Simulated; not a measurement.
# Fe4Ge4, r2SCAN: a self-consistent calculation at fixed positions

Program: an electronic-structure code (development build), plane waves with its own PAW datasets. The cell is a known structure type with other elements put in, at an estimated volume. It was generated, and needn't be a real material.

## Input

Lengths are in Å, energies in eV and positions fractional. Keys for the starting density, mixing and convergence are left out.

```yaml
crystal:
  lattice:
    - [4.60409806, 0.0, 0.0]
    - [0.0, 4.60409806, 0.0]
    - [0.0, 0.0, 4.60409806]
  atoms:
    - { symbol: Fe, position: [0.14, 0.14, 0.14] }
    - { symbol: Fe, position: [0.36, 0.86, 0.64] }
    - { symbol: Fe, position: [0.64, 0.36, 0.86] }
    - { symbol: Fe, position: [0.86, 0.64, 0.36] }
    - { symbol: Ge, position: [0.843, 0.843, 0.843] }
    - { symbol: Ge, position: [0.657, 0.157, 0.343] }
    - { symbol: Ge, position: [0.343, 0.657, 0.157] }
    - { symbol: Ge, position: [0.157, 0.343, 0.657] }
  symmetry: { detect: false, time_reversal: true }
kpoints:
  mp_grid: { grid: [4, 4, 4], shift: [0.0, 0.0, 0.0] }
magnetization:
  spin_polarized: true
scf:
  occupations: { method: gaussian, width: 0.012 }
  lower_state_search: "off"
hamiltonian:
  pseudopotentials: { kind: paw }
  xc: r2scan
basis:
  ecutwfc: 500
```

## Result

- Free energy: -35154.0402 eV per cell, -4394.2550 eV per atom (its zero depends on the PAW datasets)
- Energy extrapolated to zero smearing: -35154.0400 eV per cell
- Valence electrons: 120
- k-points at the start of the run: 36
- Spin: collinear
- Total spin moment of the cell: about 3.4 μB

Electrons near each atom are the smooth valence density's integral over a sphere (radii in Å: Fe 1.40, Ge 1.40). The spheres may overlap, only waves up to 11 Å⁻¹ are summed, and the values aren't ionic charges. The spin moments are the program's own, from other spheres that don't overlap.

| Atom | Electrons | Spin moment, μB |
|---|---|---|
| Fe 1 | 16.10 | 1.85 |
| Fe 2 | 16.10 | 1.85 |
| Fe 3 | 16.10 | 1.85 |
| Fe 4 | 16.12 | -1.65 |
| Ge 5 | 13.34 | -0.04 |
| Ge 6 | 13.34 | -0.04 |
| Ge 7 | 13.34 | -0.04 |
| Ge 8 | 13.33 | -0.07 |

Long-wave Fourier components of the smooth valence density, as its integral over the cell times exp(-iG·r), in electrons:

| h k l | d, Å | Re | Im |
|---|---|---|---|
| 0 0 1 | 4.604 | -0.01 | -0.02 |
| 0 1 1 | 3.256 | 0.01 | -5.00 |
| 0 1 -1 | 3.256 | 0.00 | -5.03 |
| 1 0 1 | 3.256 | 0.00 | -5.03 |
| 1 0 -1 | 3.256 | -0.01 | 5.00 |
| 1 1 0 | 3.256 | -0.01 | -5.00 |
| 1 -1 0 | 3.256 | 0.00 | -5.03 |
| 1 1 1 | 2.658 | 17.1 | -1.44 |
| 1 1 -1 | 2.658 | 17.1 | 1.43 |
| 1 -1 1 | 2.658 | 17.1 | 1.38 |
| 1 -1 -1 | 2.658 | 17.1 | -1.44 |
| 0 0 2 | 2.302 | -19.8 | 0.00 |
| 0 2 0 | 2.302 | -19.8 | 0.00 |
| 2 0 0 | 2.302 | -19.8 | 0.00 |

This state isn't known to be the ground state.
